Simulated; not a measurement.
# Se4Pr2, LDA: a self-consistent calculation at fixed positions

Program: an electronic-structure code (development build), plane waves with its own PAW datasets. The cell is a known structure type with other elements put in, at an estimated volume. It was generated, and needn't be a real material.

## Input

Lengths are in Å, energies in eV and positions fractional. Keys for the starting density, mixing and convergence are left out.

```yaml
crystal:
  lattice:
    - [4.152733, 0.0, 0.0]
    - [0.0, 4.152733, 0.0]
    - [0.0, 0.0, 8.484917]
  atoms:
    - { symbol: Se, position: [0.0, 0.0, 0.0] }
    - { symbol: Se, position: [0.5, 0.5, 0.0] }
    - { symbol: Se, position: [0.5, 0.0, 0.63] }
    - { symbol: Se, position: [0.0, 0.5, 0.37] }
    - { symbol: Pr, position: [0.5, 0.0, 0.27] }
    - { symbol: Pr, position: [0.0, 0.5, 0.73] }
kpoints:
  mp_grid: { grid: [4, 4, 2], shift: [0.0, 0.0, 0.0] }
magnetization:
  spin_polarized: true
  magnetic_field: 10.59
scf:
  occupations: { method: gaussian, width: 0.1933 }
hamiltonian:
  pseudopotentials: { kind: paw }
  xc: lda
basis:
  ecutwfc: 420
```

## Result

- Free energy: -35046.7795 eV per cell, -5841.1299 eV per atom (its zero depends on the PAW datasets)
- Energy extrapolated to zero smearing: -35046.5544 eV per cell
- Valence electrons: 90
- k-points at the start of the run: 12
- Spin: collinear
- Total spin moment of the cell: about 4.0 μB

Electrons near each atom are the smooth valence density's integral over a sphere (radii in Å: Se 1.40, Pr 1.40). The spheres may overlap, only waves up to 11 Å⁻¹ are summed, and the values aren't ionic charges. The spin moments are the program's own, from other spheres that don't overlap.

| Atom | Electrons | Spin moment, μB |
|---|---|---|
| Se 1 | 14.93 | -0.01 |
| Se 2 | 14.93 | -0.01 |
| Se 3 | 15.05 | -0.08 |
| Se 4 | 15.05 | -0.08 |
| Pr 5 | 10.43 | 2.01 |
| Pr 6 | 10.43 | 2.01 |

Long-wave Fourier components of the smooth valence density, as the integral over the cell of the density times exp(-iG·r), in electrons:

| h k l | d, Å | Re | Im |
|---|---|---|---|
| 0 0 1 | 8.485 | 6.61 | 0.00 |
| 0 0 2 | 4.242 | 8.44 | 0.00 |
| 0 1 1 | 3.730 | 0.00 | 3.63 |
| 0 1 -1 | 3.730 | 0.00 | -3.63 |
| 1 0 1 | 3.730 | 0.00 | -3.63 |
| 1 0 -1 | 3.730 | 0.00 | 3.63 |
| 0 1 2 | 2.968 | 0.00 | -19.0 |
| 0 1 -2 | 2.968 | 0.00 | 19.0 |
| 1 0 2 | 2.968 | 0.00 | 19.0 |
| 1 0 -2 | 2.968 | 0.00 | -19.0 |
| 1 1 0 | 2.936 | -11.0 | 0.00 |
| 1 -1 0 | 2.936 | -11.0 | 0.00 |
| 0 0 3 | 2.828 | 40.6 | 0.00 |
| 1 1 1 | 2.775 | 36.0 | 0.00 |

This state isn't known to be the ground state. An open f shell has many self-consistent states, and a run often ends in a higher one.
